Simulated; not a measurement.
# Rb3I6Sc, r2SCAN: a self-consistent calculation at fixed positions

Program: an electronic-structure code (development build), plane waves with its own PAW datasets. The cell is a known structure type with other elements put in, then strained and with its atoms displaced. It was generated, and needn't be a real material.

## Input

Lengths are in Å, energies in eV and positions fractional. Keys for the starting density, mixing and convergence are left out.

```yaml
crystal:
  lattice:
    - [0.045053, 5.754909, 5.702244]
    - [5.650573, 0.01266, 5.734637]
    - [5.632665, 5.769393, 0.030568]
  atoms:
    - { symbol: Rb, position: [0.300596, 0.223748, 0.255173] }
    - { symbol: Rb, position: [0.749578, 0.774769, 0.740489] }
    - { symbol: Rb, position: [0.499008, 0.484599, 0.507445] }
    - { symbol: I, position: [0.23252, 0.796107, 0.716165] }
    - { symbol: I, position: [0.775282, 0.217311, 0.770726] }
    - { symbol: I, position: [0.758177, 0.247507, 0.206716] }
    - { symbol: I, position: [0.20244, 0.79842, 0.227029] }
    - { symbol: I, position: [0.746822, 0.797227, 0.215595] }
    - { symbol: I, position: [0.251393, 0.208383, 0.764541] }
    - { symbol: Sc, position: [0.983248, 0.026589, 0.013707] }
kpoints:
  mp_grid: { grid: [3, 3, 3], shift: [0.5, 0.5, 0.0] }
magnetization:
  spin_polarized: false
scf:
  occupations: { method: fermi_dirac, width: 0.0526 }
  lower_state_search: "off"
hamiltonian:
  pseudopotentials: { kind: paw }
  xc: r2scan
basis:
  ecutwfc: 500
```

## Result

- Free energy: -57153.9246 eV per cell, -5715.3925 eV per atom (its zero depends on the PAW datasets)
- Energy extrapolated to zero smearing: -57153.9246 eV per cell
- Valence electrons: 140
- k-points at the start of the run: 14
- Spin: not polarised

Electrons near each atom are the smooth valence density's integral over a sphere (radii in Å: Rb 1.40, I 1.40, Sc 1.40). The spheres may overlap, only waves up to 11 Å⁻¹ are summed, and the values aren't ionic charges.

| Atom | Electrons |
|---|---|
| Rb 1 | 7.45 |
| Rb 2 | 7.44 |
| Rb 3 | 7.63 |
| I 4 | 15.22 |
| I 5 | 15.27 |
| I 6 | 15.38 |
| I 7 | 15.27 |
| I 8 | 15.25 |
| I 9 | 15.28 |
| Sc 10 | 10.21 |

Long-wave Fourier components of the smooth valence density, as its integral over the cell times exp(-iG·r), in electrons:

| h k l | d, Å | Re | Im |
|---|---|---|---|
| 1 1 1 | 6.607 | 12.4 | -1.05 |
| 0 1 0 | 6.587 | 24.8 | -3.32 |
| 0 0 1 | 6.559 | 10.9 | 0.17 |
| 1 0 0 | 6.537 | 8.52 | 1.79 |
| 1 0 1 | 5.756 | 32.3 | 9.51 |
| 1 1 0 | 5.703 | 32.2 | 0.08 |
| 0 1 1 | 5.619 | 31.1 | -5.12 |
| 0 1 -1 | 4.052 | 1.50 | -5.98 |
| 2 1 1 | 4.050 | 0.05 | -2.84 |
| 1 1 2 | 4.030 | 1.63 | -10.4 |
| 1 2 1 | 4.025 | 1.21 | -4.30 |
| 1 -1 0 | 4.011 | 1.34 | -6.26 |
| 1 0 -1 | 3.980 | -0.20 | 8.11 |
| 2 1 2 | 3.468 | -10.9 | -1.16 |

This state isn't known to be the ground state.
